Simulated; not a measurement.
# S4Zn2P4, a composed functional: a self-consistent calculation at fixed positions

Program: an electronic-structure code (development build), plane waves with its own PAW datasets. The cell is a slab in vacuum. It was generated, and needn't be a real material.

## Input

Lengths are in Å, energies in eV and positions fractional. Keys for the starting density, mixing and convergence are left out.

```yaml
crystal:
  lattice:
    - [7.373833, 0.0, 0.0]
    - [-0.081023, 6.419541, 0.0]
    - [0.0, 0.0, 11.533789]
  atoms:
    - { symbol: S, position: [0.647253, 0.543299, 0.165312] }
    - { symbol: S, position: [0.421201, 0.034617, 0.031959] }
    - { symbol: S, position: [0.96846, 0.209448, 0.109909] }
    - { symbol: S, position: [0.102125, 0.715496, 0.084736] }
    - { symbol: Zn, position: [0.269438, 0.373537, 0.226615] }
    - { symbol: Zn, position: [0.914024, 0.872241, 0.285473] }
    - { symbol: P, position: [0.211814, 0.01937, 0.239024] }
    - { symbol: P, position: [0.98056, 0.519296, 0.276263] }
    - { symbol: P, position: [0.716278, 0.942901, 0.152038] }
    - { symbol: P, position: [0.347577, 0.429443, 0.043323] }
kpoints:
  mp_grid: { grid: [3, 3, 1], shift: [0.5, 0.0, 0.0] }
magnetization:
  spin_polarized: false
scf:
  occupations: { method: fermi_dirac }
  lower_state_search: "off"
hamiltonian:
  pseudopotentials: { kind: paw }
  xc: { exchange: r2scan, correlation: pbesol }
basis:
  ecutwfc: 500
```

## Result

- Free energy: -13332.0291 eV per cell, -1333.2029 eV per atom (its zero depends on the PAW datasets)
- Energy extrapolated to zero smearing: -13331.9209 eV per cell
- Valence electrons: 68
- k-points at the start of the run: 5
- Spin: not polarised

Electrons near each atom are the smooth valence density's integral over a sphere (radii in Å: S 1.32, Zn 1.40, P 1.39). The spheres may overlap, only waves up to 11 Å⁻¹ are summed, and the values aren't ionic charges.

| Atom | Electrons |
|---|---|
| S 1 | 5.03 |
| S 2 | 4.97 |
| S 3 | 5.03 |
| S 4 | 5.01 |
| Zn 5 | 11.47 |
| Zn 6 | 11.45 |
| P 7 | 4.14 |
| P 8 | 4.19 |
| P 9 | 4.18 |
| P 10 | 4.13 |

Long-wave Fourier components of the smooth valence density, as its integral over the cell times exp(-iG·r), in electrons:

| h k l | d, Å | Re | Im |
|---|---|---|---|
| 0 0 1 | 11.534 | 23.7 | -49.5 |
| 1 0 0 | 7.373 | 11.5 | -8.54 |
| 0 1 0 | 6.420 | 0.16 | 0.10 |
| 1 0 1 | 6.212 | -8.24 | -18.9 |
| 1 0 -1 | 6.212 | 0.08 | 6.79 |
| 0 0 2 | 5.767 | -19.9 | -18.1 |
| 0 1 1 | 5.609 | 0.06 | -2.46 |
| 0 1 -1 | 5.609 | -1.75 | -4.58 |
| 1 -1 0 | 4.872 | 16.4 | 0.49 |
| 1 1 0 | 4.812 | -7.04 | 15.4 |
| 1 0 2 | 4.543 | -14.7 | 3.05 |
| 1 0 -2 | 4.543 | -7.98 | -3.36 |
| 1 -1 1 | 4.488 | -0.11 | -15.7 |
| 1 -1 -1 | 4.488 | -2.60 | 18.7 |

This state isn't known to be the ground state.
